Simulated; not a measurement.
# S4Hg2Sn4, a composed functional: a self-consistent calculation at fixed positions

Program: an electronic-structure code (development build), plane waves with its own PAW datasets. The cell is a known structure type with other elements put in, then strained and with its atoms displaced. It was generated, and needn't be a real material.

## Input

Lengths are in Å, energies in eV and positions fractional. Keys for the starting density, mixing and convergence are left out.

```yaml
crystal:
  lattice:
    - [4.733595, 0.006628, 0.032434]
    - [0.006628, 4.623258, -0.024724]
    - [0.072408, -0.055197, 10.50482]
  atoms:
    - { symbol: S, position: [0.009554, 0.505624, 0.643556] }
    - { symbol: S, position: [0.506725, 0.999755, 0.360468] }
    - { symbol: Hg, position: [0.003119, 0.496885, 0.243831] }
    - { symbol: Hg, position: [0.511875, 0.001897, 0.757574] }
    - { symbol: Sn, position: [0.002652, 0.011755, 0.505644] }
    - { symbol: Sn, position: [0.520404, 0.481622, 0.503762] }
    - { symbol: S, position: [0.993313, 0.012065, 0.991157] }
    - { symbol: S, position: [0.496038, 0.502933, 0.996716] }
    - { symbol: Sn, position: [0.98633, 0.504134, 0.89815] }
    - { symbol: Sn, position: [0.517596, 0.999892, 0.102836] }
kpoints:
  mp_grid: { grid: [4, 4, 2], shift: [0.0, 0.0, 0.0] }
magnetization:
  spin_polarized: false
scf:
  occupations: { method: fermi_dirac, width: 0.0136 }
  lower_state_search: "off"
hamiltonian:
  pseudopotentials: { kind: paw }
  xc: { exchange: r2scan, correlation: pbesol }
basis:
  ecutwfc: 500
```

## Result

- Free energy: -55508.5028 eV per cell, -5550.8503 eV per atom (its zero depends on the PAW datasets)
- Energy extrapolated to zero smearing: -55508.5028 eV per cell
- Valence electrons: 120
- k-points at the start of the run: 20
- Spin: not polarised

Electrons near each atom are the smooth valence density's integral over a sphere (radii in Å: S 1.32, Hg 1.40, Sn 1.40). The spheres may overlap, only waves up to 11 Å⁻¹ are summed, and the values aren't ionic charges.

| Atom | Electrons |
|---|---|
| S 1 | 5.36 |
| S 2 | 5.33 |
| Hg 3 | 18.54 |
| Hg 4 | 18.55 |
| Sn 5 | 12.12 |
| Sn 6 | 12.13 |
| S 7 | 5.54 |
| S 8 | 5.53 |
| Sn 9 | 12.29 |
| Sn 10 | 12.22 |

Long-wave Fourier components of the smooth valence density, as its integral over the cell times exp(-iG·r), in electrons:

| h k l | d, Å | Re | Im |
|---|---|---|---|
| 0 0 1 | 10.504 | 0.56 | 1.22 |
| 0 0 2 | 5.252 | 2.44 | -0.32 |
| 1 0 0 | 4.733 | 0.15 | 4.20 |
| 0 1 0 | 4.623 | 0.03 | -2.33 |
| 1 0 1 | 4.338 | -1.12 | -11.8 |
| 1 0 -1 | 4.293 | 0.96 | 13.0 |
| 0 1 -1 | 4.248 | 0.28 | -11.1 |
| 0 1 1 | 4.215 | -0.35 | 14.7 |
| 1 0 2 | 3.540 | -0.29 | 9.48 |
| 0 0 3 | 3.501 | -15.7 | 2.25 |
| 1 0 -2 | 3.492 | 0.15 | -7.75 |
| 0 1 -2 | 3.489 | 0.27 | 7.19 |
| 0 1 2 | 3.452 | -0.13 | -9.97 |
| 1 1 0 | 3.312 | -27.0 | 1.03 |

This state isn't known to be the ground state.
